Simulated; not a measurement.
# DyH2, a composed functional: a self-consistent calculation at fixed positions

Program: an electronic-structure code (development build), plane waves with its own PAW datasets. The cell matches entry 9009011 of the Crystallography Open Database, at 0.995 times its volume per atom.

## Input

Lengths are in Å, energies in eV and positions fractional. Keys for the starting density, mixing and convergence are left out.

```yaml
crystal:
  lattice:
    - [0.0, 2.59636816, 2.59636816]
    - [2.59636816, 0.0, 2.59636816]
    - [2.59636816, 2.59636816, 0.0]
  atoms:
    - { symbol: Dy, position: [0.0, 0.0, 0.0] }
    - { symbol: H, position: [0.25, 0.25, 0.25] }
    - { symbol: H, position: [0.75, 0.75, 0.75] }
kpoints:
  mp_grid: { grid: [6, 6, 6], shift: [0.0, 0.0, 0.0] }
magnetization:
  spin_polarized: false
scf:
  occupations: { method: cold, width: 0.0372 }
  lower_state_search: "off"
hamiltonian:
  pseudopotentials: { kind: paw }
  xc:
    exchange: { pbe: { weight: 1.0, kappa: 1.056, mu: 0.1524 } }
    correlation: pbe
basis:
  ecutwfc: 420
```

## Result

- Free energy: -10553.0087 eV per cell, -3517.6696 eV per atom (its zero depends on the PAW datasets)
- Energy extrapolated to zero smearing: -10553.0059 eV per cell
- Valence electrons: 22
- k-points at the start of the run: 16
- Spin: not polarised

Electrons near each atom are the smooth valence density's integral over a sphere (radii in Å: Dy 1.40, H 0.66). The spheres may overlap, only waves up to 11 Å⁻¹ are summed, and the values aren't ionic charges.

| Atom | Electrons |
|---|---|
| Dy 1 | 17.90 |
| H 2 | 0.68 |
| H 3 | 0.68 |

Long-wave Fourier components of the smooth valence density, as its integral over the cell times exp(-iG·r), in electrons:

| h k l | d, Å | Re | Im |
|---|---|---|---|
| 0 0 1 | 2.998 | 12.7 | 0.00 |
| 0 1 0 | 2.998 | 12.7 | 0.00 |
| 1 0 0 | 2.998 | 12.7 | 0.00 |
| 1 1 1 | 2.998 | 12.7 | 0.00 |
| 0 1 1 | 2.596 | 9.99 | 0.00 |
| 1 0 1 | 2.596 | 9.99 | 0.00 |
| 1 1 0 | 2.596 | 9.99 | 0.00 |
| 0 1 -1 | 1.836 | 8.58 | 0.00 |
| 1 0 -1 | 1.836 | 8.58 | 0.00 |
| 1 1 2 | 1.836 | 8.58 | 0.00 |
| 1 2 1 | 1.836 | 8.58 | 0.00 |
| 1 -1 0 | 1.836 | 8.58 | 0.00 |
| 2 1 1 | 1.836 | 8.58 | 0.00 |
| 0 1 2 | 1.566 | 5.97 | 0.00 |

This state isn't known to be the ground state.
